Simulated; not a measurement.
# O4H6, PBE0: a self-consistent calculation at fixed positions

Program: an electronic-structure code (development build), plane waves with its own PAW datasets. The cell is a known structure type with other elements put in, at an estimated volume. It was generated, and needn't be a real material.

## Input

Lengths are in Å, energies in eV and positions fractional. Keys for the starting density, mixing and convergence are left out.

```yaml
crystal:
  lattice:
    - [3.649171, 3.290518, 0.0]
    - [3.649171, -3.290518, 0.0]
    - [0.797122, 0.0, -4.080493]
  atoms:
    - { symbol: O, position: [0.0787, 0.0787, 0.9161] }
    - { symbol: O, position: [0.9213, 0.9213, 0.0839] }
    - { symbol: O, position: [0.2732, 0.2732, 0.719] }
    - { symbol: O, position: [0.7268, 0.7268, 0.281] }
    - { symbol: H, position: [0.27, 0.27, 0.4525] }
    - { symbol: H, position: [0.73, 0.73, 0.5475] }
    - { symbol: H, position: [0.4854, 0.217, 0.7719] }
    - { symbol: H, position: [0.783, 0.5146, 0.2281] }
    - { symbol: H, position: [0.5146, 0.783, 0.2281] }
    - { symbol: H, position: [0.217, 0.4854, 0.7719] }
kpoints:
  mp_grid: { grid: [2, 2, 3], shift: [0, 0, 0] }
magnetization:
  spin_polarized: false
scf:
  occupations: { method: fermi_dirac, width: 0.0261 }
hamiltonian:
  pseudopotentials: { kind: paw }
  xc: pbe0
basis:
  ecutwfc: 420
```

## Result

The hybrid ran on the mesh above. Its free energy and density were then corrected to a 4×4×5 mesh, by adding the change that a PBE run showed between the two meshes.

- Free energy: -2342.0887 eV per cell, -234.2089 eV per atom (its zero depends on the PAW datasets)
- Valence electrons: 30
- k-points at the start of the run: 6
- Spin: not polarised

Electrons near each atom are the smooth valence density's integral over a sphere (radii in Å: O 0.95, H 0.66). The spheres may overlap, only waves up to 11 Å⁻¹ are summed, and the values aren't ionic charges.

| Atom | Electrons |
|---|---|
| O 1 | 6.28 |
| O 2 | 6.28 |
| O 3 | 5.99 |
| O 4 | 5.99 |
| H 5 | 0.73 |
| H 6 | 0.73 |
| H 7 | 0.76 |
| H 8 | 0.76 |
| H 9 | 0.76 |
| H 10 | 0.76 |

Long-wave Fourier components of the smooth valence density, as its integral over the cell times exp(-iG·r), in electrons:

| h k l | d, Å | Re | Im |
|---|---|---|---|
| 0 1 0 | 4.846 | 6.65 | 0.00 |
| 1 0 0 | 4.846 | 6.65 | 0.00 |
| 0 0 1 | 4.080 | 6.01 | 0.00 |
| 1 1 0 | 3.582 | -5.31 | 0.00 |
| 0 1 1 | 3.342 | 19.4 | 0.00 |
| 1 0 1 | 3.342 | 19.4 | 0.00 |
| 1 -1 0 | 3.291 | 19.4 | 0.00 |
| 1 1 1 | 2.991 | 6.03 | 0.00 |
| 0 1 -1 | 2.939 | -4.24 | 0.00 |
| 1 0 -1 | 2.939 | -4.24 | 0.00 |
| 1 -1 1 | 2.561 | 4.25 | 0.00 |
| 1 -1 -1 | 2.561 | 4.25 | 0.00 |
| 1 1 -1 | 2.467 | 5.76 | 0.00 |
| 0 2 0 | 2.423 | -3.76 | 0.00 |

This state isn't known to be the ground state.
